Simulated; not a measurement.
# SrB3Mg, a composed functional: a self-consistent calculation at fixed positions

Program: an electronic-structure code (development build), plane waves with its own PAW datasets. The cell is disordered. It was generated, and needn't be a real material.

## Input

Lengths are in Å, energies in eV and positions fractional. Keys for the starting density, mixing and convergence are left out.

```yaml
crystal:
  lattice:
    - [4.231007, 0.099774, 0.975792]
    - [-0.180277, 3.557492, 0.36377]
    - [-0.055354, 0.320553, 5.191674]
  atoms:
    - { symbol: Sr, position: [0.762318, 0.179406, 0.25349] }
    - { symbol: B, position: [0.10208, 0.399614, 0.567207] }
    - { symbol: B, position: [0.532317, 0.573067, 0.60568] }
    - { symbol: B, position: [0.606085, 0.751647, 0.926195] }
    - { symbol: Mg, position: [0.130852, 0.832984, 0.836588] }
kpoints:
  mp_grid: { grid: [4, 5, 4], shift: [0.0, 0.0, 0.0] }
magnetization:
  spin_polarized: false
scf:
  occupations: { method: fermi_dirac }
  lower_state_search: "off"
hamiltonian:
  pseudopotentials: { kind: paw }
  xc: { exchange: r2scan, correlation: pbesol }
basis:
  ecutwfc: 500
```

## Result

- Free energy: -5955.6227 eV per cell, -1191.1245 eV per atom (its zero depends on the PAW datasets)
- Energy extrapolated to zero smearing: -5955.5903 eV per cell
- Valence electrons: 29
- k-points at the start of the run: 42
- Spin: not polarised

Electrons near each atom are the smooth valence density's integral over a sphere (radii in Å: Sr 1.40, B 1.15, Mg 1.40). The spheres may overlap, only waves up to 11 Å⁻¹ are summed, and the values aren't ionic charges.

| Atom | Electrons |
|---|---|
| Sr 1 | 8.28 |
| B 2 | 2.46 |
| B 3 | 2.59 |
| B 4 | 2.58 |
| Mg 5 | 9.49 |

Long-wave Fourier components of the smooth valence density, as its integral over the cell times exp(-iG·r), in electrons:

| h k l | d, Å | Re | Im |
|---|---|---|---|
| 0 0 1 | 5.008 | 2.40 | 3.44 |
| 1 0 0 | 4.238 | 4.03 | 1.04 |
| 1 0 1 | 3.653 | 11.8 | 1.70 |
| 0 1 0 | 3.530 | 3.29 | 3.18 |
| 0 1 1 | 3.144 | -6.56 | 4.82 |
| 1 0 -1 | 2.934 | -7.28 | -4.46 |
| 1 -1 0 | 2.767 | -4.10 | -1.97 |
| 0 1 -1 | 2.681 | 12.4 | 4.17 |
| 1 1 0 | 2.660 | 9.36 | 1.33 |
| 1 1 1 | 2.658 | 3.78 | 2.35 |
| 0 0 2 | 2.504 | -5.21 | 5.18 |
| 1 -1 1 | 2.434 | 5.28 | -1.49 |
| 1 -1 -1 | 2.410 | -7.05 | -5.47 |
| 1 0 2 | 2.398 | 0.99 | 2.73 |

This state isn't known to be the ground state.
